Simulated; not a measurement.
# Si4Cm4, PBE: a self-consistent calculation at fixed positions

Program: an electronic-structure code (development build), plane waves with its own PAW datasets. The cell is disordered. It was generated, and needn't be a real material.

## Input

Lengths are in Å, energies in eV and positions fractional. Keys for the starting density, mixing and convergence are left out.

```yaml
crystal:
  lattice:
    - [5.137973, 0.246958, -0.128414]
    - [-0.779461, 5.910322, 0.555264]
    - [-0.612004, -0.712445, 7.058655]
  atoms:
    - { symbol: Si, position: [0.53386, 0.069665, 0.445375] }
    - { symbol: Si, position: [0.003288, 0.332279, 0.541147] }
    - { symbol: Si, position: [0.721916, 0.095222, 0.098745] }
    - { symbol: Si, position: [0.385436, 0.315363, 0.885316] }
    - { symbol: Cm, position: [0.460664, 0.520458, 0.31334] }
    - { symbol: Cm, position: [0.004614, 0.848504, 0.409661] }
    - { symbol: Cm, position: [0.936594, 0.551471, 0.998575] }
    - { symbol: Cm, position: [0.435382, 0.807127, 0.789721] }
kpoints:
  mp_grid: { grid: [4, 3, 3], shift: [0.0, 0.5, 0.0] }
magnetization:
  spin_polarized: false
scf:
  occupations: { method: fermi_dirac }
  lower_state_search: "off"
hamiltonian:
  pseudopotentials: { kind: paw }
  xc: pbe
basis:
  ecutwfc: 420
```

## Result

- Free energy: -67302.9865 eV per cell, -8412.8733 eV per atom (its zero depends on the PAW datasets)
- Energy extrapolated to zero smearing: -67301.8865 eV per cell
- Valence electrons: 88
- k-points at the start of the run: 19
- Spin: not polarised

Electrons near each atom are the smooth valence density's integral over a sphere (radii in Å: Si 1.40, Cm 1.40). The spheres may overlap, only waves up to 11 Å⁻¹ are summed, and the values aren't ionic charges.

| Atom | Electrons |
|---|---|
| Si 1 | 3.18 |
| Si 2 | 2.91 |
| Si 3 | 3.09 |
| Si 4 | 3.08 |
| Cm 5 | 15.51 |
| Cm 6 | 15.58 |
| Cm 7 | 15.53 |
| Cm 8 | 15.51 |

Long-wave Fourier components of the smooth valence density, as its integral over the cell times exp(-iG·r), in electrons:

| h k l | d, Å | Re | Im |
|---|---|---|---|
| 0 0 1 | 7.073 | -0.85 | -7.63 |
| 0 1 0 | 5.966 | -12.6 | 24.7 |
| 1 0 0 | 5.093 | -1.92 | -2.61 |
| 0 1 -1 | 4.573 | -9.07 | -12.0 |
| 0 1 1 | 4.548 | -16.7 | 7.32 |
| 1 0 -1 | 4.380 | -2.93 | 12.1 |
| 1 -1 0 | 4.047 | -1.91 | -3.04 |
| 1 0 1 | 3.924 | 5.01 | -0.84 |
| 1 1 0 | 3.720 | 5.42 | 0.93 |
| 1 -1 -1 | 3.654 | -8.95 | 19.3 |
| 0 0 2 | 3.537 | 1.69 | 24.0 |
| 1 1 -1 | 3.418 | -35.2 | 4.60 |
| 1 -1 1 | 3.386 | -24.7 | -17.6 |
| 1 1 1 | 3.180 | -1.68 | -21.0 |

This state isn't known to be the ground state.
